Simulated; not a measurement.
# BrCu, a composed functional: a self-consistent calculation at fixed positions

Program: an electronic-structure code (development build), plane waves with its own PAW datasets. The cell matches entry 1541526 of the Crystallography Open Database, at 0.992 times its volume per atom.

## Input

Lengths are in Å, energies in eV and positions fractional. Keys for the starting density, mixing and convergence are left out.

```yaml
crystal:
  lattice:
    - [0.0, 2.83476566, 2.83476566]
    - [2.83476566, 0.0, 2.83476566]
    - [2.83476566, 2.83476566, 0.0]
  atoms:
    - { symbol: Br, position: [0.0, 0.0, 0.0], spin: 0.0 }
    - { symbol: Cu, position: [0.25, 0.25, 0.25], spin: 1.0 }
kpoints:
  mp_grid: { grid: [3, 3, 3], shift: [0, 0, 0] }
magnetization:
  spin_polarized: true
scf:
  occupations: { method: fermi_dirac }
hamiltonian:
  pseudopotentials: { kind: paw }
  xc:
    exchange: pbe
    correlation: pbe
    exx: { coeff: 0.253, omega: 0.275 }
basis:
  ecutwfc: 420
```

## Result

The hybrid ran on the mesh above. Its free energy and density were then corrected to a 6×6×6 mesh, by adding the change that a PBE run showed between the two meshes.

- Free energy: -9410.1528 eV per cell, -4705.0764 eV per atom (its zero depends on the PAW datasets)
- Valence electrons: 26
- k-points at the start of the run: 4
- Spin: collinear, with every site's spin moment under 0.01 μB

Electrons near each atom are the smooth valence density's integral over a sphere (radii in Å: Br 1.40, Cu 1.40). The spheres may overlap, only waves up to 11 Å⁻¹ are summed, and the values aren't ionic charges.

| Atom | Electrons |
|---|---|
| Br 1 | 6.25 |
| Cu 2 | 18.39 |

Long-wave Fourier components of the smooth valence density, as its integral over the cell times exp(-iG·r), in electrons:

| h k l | d, Å | Re | Im |
|---|---|---|---|
| 0 0 1 | 3.273 | 3.30 | -15.2 |
| 0 1 0 | 3.273 | 3.30 | -15.2 |
| 1 0 0 | 3.273 | 3.30 | -15.2 |
| 1 1 1 | 3.273 | 3.30 | 15.2 |
| 0 1 1 | 2.835 | -11.8 | 0.00 |
| 1 0 1 | 2.835 | -11.8 | 0.00 |
| 1 1 0 | 2.835 | -11.8 | 0.00 |
| 0 1 -1 | 2.005 | 12.3 | 0.00 |
| 1 0 -1 | 2.005 | 12.3 | 0.00 |
| 1 1 2 | 2.005 | 12.3 | 0.00 |
| 1 2 1 | 2.005 | 12.3 | 0.00 |
| 1 -1 0 | 2.005 | 12.3 | 0.00 |
| 2 1 1 | 2.005 | 12.3 | 0.00 |
| 0 1 2 | 1.709 | 0.16 | 10.0 |

This state isn't known to be the ground state.
